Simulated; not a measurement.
# Y2Be2O8, r2SCAN: a self-consistent calculation at fixed positions

Program: an electronic-structure code (development build), plane waves with its own PAW datasets. The cell is a known structure type with other elements put in, at an estimated volume. It was generated, and needn't be a real material.

## Input

Lengths are in Å, energies in eV and positions fractional. Keys for the starting density, mixing and convergence are left out.

```yaml
crystal:
  lattice:
    - [-3.515864, 3.515864, 3.105515]
    - [3.515864, -3.515864, 3.105515]
    - [3.515864, 3.515864, -3.105515]
  atoms:
    - { symbol: "Y", position: [0.875, 0.125, 0.75] }
    - { symbol: "Y", position: [0.125, 0.875, 0.25] }
    - { symbol: Be, position: [0.625, 0.375, 0.25] }
    - { symbol: Be, position: [0.375, 0.625, 0.75] }
    - { symbol: O, position: [0.6353, 0.2001, 0.4352] }
    - { symbol: O, position: [0.2001, 0.2649, 0.5648] }
    - { symbol: O, position: [0.2649, 0.2001, 0.0648] }
    - { symbol: O, position: [0.2001, 0.6353, 0.9352] }
    - { symbol: O, position: [0.3647, 0.7999, 0.5648] }
    - { symbol: O, position: [0.7999, 0.3647, 0.0648] }
    - { symbol: O, position: [0.7351, 0.7999, 0.9352] }
    - { symbol: O, position: [0.7999, 0.7351, 0.4352] }
kpoints:
  mp_grid: { grid: [4, 4, 4], shift: [0.0, 0.0, 0.0] }
magnetization:
  spin_polarized: false
scf:
  occupations: { method: fermi_dirac }
  lower_state_search: "off"
hamiltonian:
  pseudopotentials: { kind: paw }
  xc: r2scan
basis:
  ecutwfc: 500
```

## Result

- Free energy: -12455.3293 eV per cell, -1037.9441 eV per atom (its zero depends on the PAW datasets)
- Energy extrapolated to zero smearing: -12455.0107 eV per cell
- Valence electrons: 74
- k-points at the start of the run: 13
- Spin: not polarised

Electrons near each atom are the smooth valence density's integral over a sphere (radii in Å: Y 1.40, Be 1.31, O 0.95). The spheres may overlap, only waves up to 11 Å⁻¹ are summed, and the values aren't ionic charges.

| Atom | Electrons |
|---|---|
| Y 1 | 8.96 |
| Y 2 | 8.96 |
| Be 3 | 3.67 |
| Be 4 | 3.67 |
| O 5 | 5.54 |
| O 6 | 5.54 |
| O 7 | 5.54 |
| O 8 | 5.54 |
| O 9 | 5.54 |
| O 10 | 5.54 |
| O 11 | 5.54 |
| O 12 | 5.54 |

Long-wave Fourier components of the smooth valence density, as its integral over the cell times exp(-iG·r), in electrons:

| h k l | d, Å | Re | Im |
|---|---|---|---|
| 0 1 0 | 4.655 | 7.76 | 0.00 |
| 0 1 -1 | 4.655 | -7.76 | 0.00 |
| 1 0 0 | 4.655 | 7.76 | 0.00 |
| 1 0 -1 | 4.655 | 7.76 | 0.00 |
| 1 -1 1 | 3.516 | -19.7 | 0.00 |
| 1 -1 -1 | 3.516 | 19.7 | 0.00 |
| 0 1 1 | 2.806 | -3.67 | 0.00 |
| 0 1 -2 | 2.806 | 3.67 | 0.00 |
| 1 0 1 | 2.806 | 3.67 | 0.00 |
| 1 0 -2 | 2.806 | 3.67 | 0.00 |
| 1 -2 0 | 2.806 | 3.67 | 0.00 |
| 1 -2 1 | 2.806 | 3.67 | 0.00 |
| 2 -1 0 | 2.806 | 3.67 | 0.00 |
| 2 -1 -1 | 2.806 | -3.67 | 0.00 |

This state isn't known to be the ground state.
